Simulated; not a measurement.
# Ti2Nd2Ge2, r2SCAN: a self-consistent calculation at fixed positions

Program: an electronic-structure code (development build), plane waves with its own PAW datasets. The cell is a slab in vacuum. It was generated, and needn't be a real material.

## Input

Lengths are in Å, energies in eV and positions fractional. Keys for the starting density, mixing and convergence are left out.

```yaml
crystal:
  lattice:
    - [8.134865, 0.0, 0.0]
    - [0.042595, 5.848206, 0.0]
    - [0.0, 0.0, 18.74921784]
  atoms:
    - { symbol: Ti, position: [0.995644, 0.123377, 0.54131703] }
    - { symbol: Ti, position: [0.985156, 0.655337, 0.54664776] }
    - { symbol: Nd, position: [0.67513, 0.33612, 0.45413408] }
    - { symbol: Nd, position: [0.366137, 0.890135, 0.46711379] }
    - { symbol: Ge, position: [0.269227, 0.408133, 0.46025915] }
    - { symbol: Ge, position: [0.734765, 0.892452, 0.45335225] }
kpoints:
  mp_grid: { grid: [3, 3, 1], shift: [0.0, 0.0, 0.0] }
magnetization:
  spin_polarized: false
scf:
  occupations: { method: fermi_dirac, width: 0.098 }
hamiltonian:
  pseudopotentials: { kind: paw }
  xc: r2scan
efield:
  axis: 3
  dipole_correction: true
basis:
  ecutwfc: 500
```

## Result

- Free energy: -28293.0806 eV per cell, -4715.5134 eV per atom (its zero depends on the PAW datasets)
- Energy extrapolated to zero smearing: -28292.6184 eV per cell
- Valence electrons: 80
- k-points at the start of the run: 5
- Spin: not polarised

Electrons near each atom are the smooth valence density's integral over a sphere (radii in Å: Ti 1.40, Nd 1.40, Ge 1.40). The spheres may overlap, only waves up to 11 Å⁻¹ are summed, and the values aren't ionic charges.

| Atom | Electrons |
|---|---|
| Ti 1 | 10.49 |
| Ti 2 | 10.47 |
| Nd 3 | 11.54 |
| Nd 4 | 11.47 |
| Ge 5 | 12.77 |
| Ge 6 | 12.97 |

Long-wave Fourier components of the smooth valence density, as the integral over the cell of the density times exp(-iG·r), in electrons:

| h k l | d, Å | Re | Im |
|---|---|---|---|
| 0 0 1 | 18.749 | -75.9 | -7.67 |
| 0 0 2 | 9.375 | 64.5 | 14.1 |
| 1 0 0 | 8.135 | 5.42 | 3.09 |
| 1 0 1 | 7.463 | -3.72 | 7.05 |
| 1 0 -1 | 7.463 | -6.48 | -12.3 |
| 0 0 3 | 6.250 | -48.4 | -18.4 |
| 1 0 2 | 6.144 | 1.81 | -16.5 |
| 1 0 -2 | 6.144 | 6.56 | 19.1 |
| 0 1 0 | 5.848 | 3.73 | -0.10 |
| 0 1 1 | 5.583 | -4.79 | -0.02 |
| 0 1 -1 | 5.583 | -2.41 | 0.23 |
| 0 1 2 | 4.962 | 5.37 | 0.12 |
| 0 1 -2 | 4.962 | 1.11 | -0.33 |
| 1 0 3 | 4.956 | -0.11 | 23.9 |

This state isn't known to be the ground state. Spin polarisation was switched off, and a magnetic state may lie much lower.
